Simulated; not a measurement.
# TiHg, PBE: a self-consistent calculation at fixed positions

Program: an electronic-structure code (development build), plane waves with its own PAW datasets. The cell is a known structure type with other elements put in, at an estimated volume. It was generated, and needn't be a real material.

## Input

Lengths are in Å, energies in eV and positions fractional. Keys for the starting density, mixing and convergence are left out.

```yaml
crystal:
  lattice:
    - [0.0, 3.21524508, 3.21524508]
    - [3.21524508, 0.0, 3.21524508]
    - [3.21524508, 3.21524508, 0.0]
  atoms:
    - { symbol: Ti, position: [0.25, 0.25, 0.25], spin: 1, spin_axis: [1.0, 0.0, 0.0] }
    - { symbol: Hg, position: [0.0, 0.0, 0.0] }
kpoints:
  mp_grid: { grid: [5, 5, 5], shift: [0.0, 0.0, 0.0] }
magnetization:
  noncollinear: true
  spin_orbit: false
  spin_spiral: { q: [0.15, -0.308, 0.384] }
scf:
  occupations: { method: fermi_dirac }
hamiltonian:
  pseudopotentials: { kind: paw }
  xc: pbe
basis:
  ecutwfc: 420
```

## Result

- Free energy: -16310.9827 eV per cell, -8155.4914 eV per atom (its zero depends on the PAW datasets)
- Energy extrapolated to zero smearing: -16310.9157 eV per cell
- Valence electrons: 32
- k-points at the start of the run: 63
- Spin: spinor wavefunctions

Electrons near each atom are the smooth valence density's integral over a sphere (radii in Å: Ti 1.40, Hg 1.40). The spheres may overlap, only waves up to 11 Å⁻¹ are summed, and the values aren't ionic charges. The spin moments are the program's own, under a smooth weight round each atom that overlaps its neighbours', so an atom can show some of a neighbour's spin and they needn't add up to the total. Each is in the spiral's frame at its atom.

| Atom | Electrons | Spin moment (x, y, z), μB |
|---|---|---|
| Ti 1 | 10.55 | 1.25, 0.00, 0.00 |
| Hg 2 | 18.66 | 0.01, -0.01, 0.00 |

Long-wave Fourier components of the smooth valence density, as its integral over the cell times exp(-iG·r), in electrons:

| h k l | d, Å | Re | Im |
|---|---|---|---|
| 1 1 1 | 3.713 | 14.5 | 8.30 |
| 0 0 1 | 3.713 | 14.5 | -8.29 |
| 0 1 0 | 3.713 | 14.5 | -8.29 |
| 1 0 0 | 3.713 | 14.5 | -8.30 |
| 0 1 1 | 3.215 | 5.54 | 0.00 |
| 1 0 1 | 3.215 | 5.54 | 0.00 |
| 1 1 0 | 3.215 | 5.54 | 0.00 |
| 1 1 2 | 2.273 | 15.0 | 0.00 |
| 1 2 1 | 2.273 | 15.0 | 0.00 |
| 1 -1 0 | 2.273 | 15.0 | 0.00 |
| 2 1 1 | 2.273 | 15.0 | 0.00 |
| 0 1 -1 | 2.273 | 15.0 | 0.00 |
| 1 0 -1 | 2.273 | 15.0 | 0.00 |
| 1 2 0 | 1.939 | 7.30 | 4.71 |

This state isn't known to be the ground state.
